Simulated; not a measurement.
# Cu2Si2Sr, PBE0: a self-consistent calculation at fixed positions

Program: an electronic-structure code (development build), plane waves with its own PAW datasets. The cell matches entry 7222656 of the Crystallography Open Database, at 1.035 times its volume per atom.

## Input

Lengths are in Å, energies in eV and positions fractional. Keys for the starting density, mixing and convergence are left out.

```yaml
crystal:
  lattice:
    - [0.0, 4.247885, 0.0]
    - [4.247885, 0.0, 0.0]
    - [2.123943, 2.123943, -5.057006]
  atoms:
    - { symbol: Cu, position: [0.75, 0.25, 0.5], spin: 1.0 }
    - { symbol: Cu, position: [0.25, 0.75, 0.5], spin: -1.0 }
    - { symbol: Si, position: [0.379, 0.379, 0.242] }
    - { symbol: Si, position: [0.621, 0.621, 0.758] }
    - { symbol: Sr, position: [0.0, 0.0, 0.0] }
kpoints:
  mp_grid: { grid: [3, 3, 2], shift: [0, 0, 0] }
magnetization:
  spin_polarized: true
scf:
  occupations: { method: fermi_dirac }
hamiltonian:
  pseudopotentials: { kind: paw }
  xc: pbe0
basis:
  ecutwfc: 420
```

## Result

The hybrid ran on the mesh above. Its free energy and density were then corrected to a 5×5×4 mesh, by adding the change that a PBE run showed between the two meshes.

- Free energy: -18069.7391 eV per cell, -3613.9478 eV per atom (its zero depends on the PAW datasets)
- Valence electrons: 56
- k-points at the start of the run: 8
- Spin: collinear
- Total spin moment of the cell: about -0.1 μB

Electrons near each atom are the smooth valence density's integral over a sphere (radii in Å: Cu 1.40, Si 1.40, Sr 1.40). The spheres may overlap, only waves up to 11 Å⁻¹ are summed, and the values aren't ionic charges. The spin moments are the program's own, from other spheres that don't overlap.

| Atom | Electrons | Spin moment, μB |
|---|---|---|
| Cu 1 | 18.66 | -0.01 |
| Cu 2 | 18.66 | -0.01 |
| Si 3 | 3.38 | -0.01 |
| Si 4 | 3.38 | -0.01 |
| Sr 5 | 8.07 | -0.01 |

Long-wave Fourier components of the smooth valence density, as its integral over the cell times exp(-iG·r), in electrons:

| h k l | d, Å | Re | Im |
|---|---|---|---|
| 0 0 1 | 5.057 | -26.8 | 0.00 |
| 0 1 0 | 3.917 | 3.29 | 0.00 |
| 0 1 1 | 3.917 | 3.28 | 0.00 |
| 1 0 0 | 3.917 | 3.29 | 0.00 |
| 1 0 1 | 3.917 | 3.28 | 0.00 |
| 1 1 1 | 3.004 | -22.5 | 0.00 |
| 1 -1 0 | 3.004 | -22.5 | 0.00 |
| 0 1 2 | 2.641 | 4.73 | 0.00 |
| 0 1 -1 | 2.641 | 4.74 | 0.00 |
| 1 0 2 | 2.641 | 4.73 | 0.00 |
| 1 0 -1 | 2.641 | 4.74 | 0.00 |
| 1 1 0 | 2.583 | 30.9 | 0.00 |
| 1 1 2 | 2.583 | 30.9 | 0.00 |
| 1 -1 1 | 2.583 | 30.9 | 0.00 |

This state isn't known to be the ground state.
